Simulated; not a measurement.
# CrN2Br2, a composed functional: a self-consistent calculation at fixed positions

Program: an electronic-structure code (development build), plane waves with its own PAW datasets. The cell is a known structure type with other elements put in, at an estimated volume. It was generated, and needn't be a real material.

## Input

Lengths are in Å, energies in eV and positions fractional. Keys for the starting density, mixing and convergence are left out.

```yaml
crystal:
  lattice:
    - [4.059175, 4.059175, 0.0]
    - [4.059175, -4.059175, 0.0]
    - [0.0, 0.0, -3.921496]
  atoms:
    - { symbol: Cr, position: [0.0, 0.0, 0.0], spin: 3.0 }
    - { symbol: "N", position: [0.25, 0.75, 0.0] }
    - { symbol: "N", position: [0.75, 0.25, 0.0] }
    - { symbol: Br, position: [0.233, 0.233, 0.5] }
    - { symbol: Br, position: [0.767, 0.767, 0.5] }
kpoints:
  mp_grid: { grid: [2, 2, 3], shift: [0, 0, 0] }
magnetization:
  spin_polarized: true
scf:
  occupations: { method: fermi_dirac, width: 0.0257 }
hamiltonian:
  pseudopotentials: { kind: paw }
  xc:
    exchange: pbe
    correlation: pbe
    exx: { coeff: 0.376, omega: 0.254 }
basis:
  ecutwfc: 420
```

## Result

The hybrid ran on the mesh above. Its free energy and density were then corrected to a 3×3×5 mesh, by adding the change that a PBE run showed between the two meshes.

- Free energy: -9710.9969 eV per cell, -1942.1994 eV per atom (its zero depends on the PAW datasets)
- Valence electrons: 38
- k-points at the start of the run: 6
- Spin: collinear
- Total spin moment of the cell: about -2.0 μB

Electrons near each atom are the smooth valence density's integral over a sphere (radii in Å: Cr 1.40, N 1.02, Br 1.40). The spheres may overlap, only waves up to 11 Å⁻¹ are summed, and the values aren't ionic charges. The spin moments are the program's own, from other spheres that don't overlap.

| Atom | Electrons | Spin moment, μB |
|---|---|---|
| Cr 1 | 13.05 | 2.85 |
| N 2 | 4.20 | -1.97 |
| N 3 | 4.20 | -1.97 |
| Br 4 | 6.05 | -0.17 |
| Br 5 | 6.05 | -0.17 |

Long-wave Fourier components of the smooth valence density, as its integral over the cell times exp(-iG·r), in electrons:

| h k l | d, Å | Re | Im |
|---|---|---|---|
| 0 1 0 | 5.740 | 13.3 | 0.00 |
| 1 0 0 | 5.740 | 13.3 | 0.00 |
| 1 1 0 | 4.059 | 10.1 | 0.00 |
| 1 -1 0 | 4.059 | 11.6 | 0.00 |
| 0 0 1 | 3.921 | 9.81 | 0.00 |
| 0 1 1 | 3.238 | 8.97 | 0.00 |
| 0 1 -1 | 3.238 | 8.97 | 0.00 |
| 1 0 1 | 3.238 | 8.97 | 0.00 |
| 1 0 -1 | 3.238 | 8.97 | 0.00 |
| 0 2 0 | 2.870 | -2.14 | 0.00 |
| 2 0 0 | 2.870 | -2.14 | 0.00 |
| 1 1 1 | 2.820 | 20.0 | 0.00 |
| 1 1 -1 | 2.820 | 20.0 | 0.00 |
| 1 -1 1 | 2.820 | -2.13 | 0.00 |

This state isn't known to be the ground state.
